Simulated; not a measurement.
# Mn2Pd4Sb2, r2SCAN: a self-consistent calculation at fixed positions

Program: an electronic-structure code (development build), plane waves with its own PAW datasets. The cell is a slab in vacuum. It was generated, and needn't be a real material.

## Input

Lengths are in Å, energies in eV and positions fractional. Keys for the starting density, mixing and convergence are left out.

```yaml
crystal:
  lattice:
    - [4.463221, 0.0, 0.0]
    - [-0.067415, -4.559423, 0.0]
    - [0.0, 0.0, 22.10764566]
  atoms:
    - { symbol: Mn, position: [0.860055, 0.875697, 0.39183488] }
    - { symbol: Mn, position: [0.436963, 0.461812, 0.54491772] }
    - { symbol: Pd, position: [0.888115, 0.338801, 0.45813261] }
    - { symbol: Pd, position: [0.358953, 0.864298, 0.59714329] }
    - { symbol: Pd, position: [0.36366, 0.940827, 0.46551909] }
    - { symbol: Pd, position: [0.949979, 0.365825, 0.61551763] }
    - { symbol: Sb, position: [0.353947, 0.439581, 0.38448237] }
    - { symbol: Sb, position: [0.949596, 0.911911, 0.54998547] }
kpoints:
  mp_grid: { grid: [4, 4, 1], shift: [0.0, 0.0, 0.0] }
magnetization:
  spin_polarized: false
scf:
  occupations: { method: cold, width: 0.0676 }
  lower_state_search: "off"
hamiltonian:
  pseudopotentials: { kind: paw }
  xc: r2scan
efield:
  axis: 3
  dipole_correction: true
basis:
  ecutwfc: 500
```

## Result

- Free energy: -48740.1008 eV per cell, -6092.5126 eV per atom (its zero depends on the PAW datasets)
- Energy extrapolated to zero smearing: -48740.1017 eV per cell
- Valence electrons: 132
- k-points at the start of the run: 10
- Spin: not polarised

Electrons near each atom are the smooth valence density's integral over a sphere (radii in Å: Mn 1.40, Pd 1.40, Sb 1.40). The spheres may overlap, only waves up to 11 Å⁻¹ are summed, and the values aren't ionic charges.

| Atom | Electrons |
|---|---|
| Mn 1 | 14.01 |
| Mn 2 | 14.42 |
| Pd 3 | 17.31 |
| Pd 4 | 17.82 |
| Pd 5 | 17.33 |
| Pd 6 | 17.25 |
| Sb 7 | 13.01 |
| Sb 8 | 13.63 |

Long-wave Fourier components of the smooth valence density, as its integral over the cell times exp(-iG·r), in electrons:

| h k l | d, Å | Re | Im |
|---|---|---|---|
| 0 0 1 | 22.108 | -114 | 3.13 |
| 0 0 2 | 11.054 | 67.4 | -5.33 |
| 0 0 3 | 7.369 | -14.5 | 5.68 |
| 0 0 4 | 5.527 | -23.9 | -3.64 |
| 0 1 0 | 4.559 | 1.51 | 0.56 |
| 0 1 1 | 4.465 | -2.41 | -1.24 |
| 0 1 -1 | 4.465 | -3.44 | 0.10 |
| 1 0 0 | 4.463 | 6.59 | -9.26 |
| 0 0 5 | 4.421 | 37.1 | -0.41 |
| 1 0 1 | 4.375 | -0.67 | 11.0 |
| 1 0 -1 | 4.375 | -8.29 | 5.25 |
| 0 1 2 | 4.215 | 6.84 | 1.64 |
| 0 1 -2 | 4.215 | 4.92 | -1.14 |
| 1 0 2 | 4.138 | -7.68 | -8.03 |

This state isn't known to be the ground state.
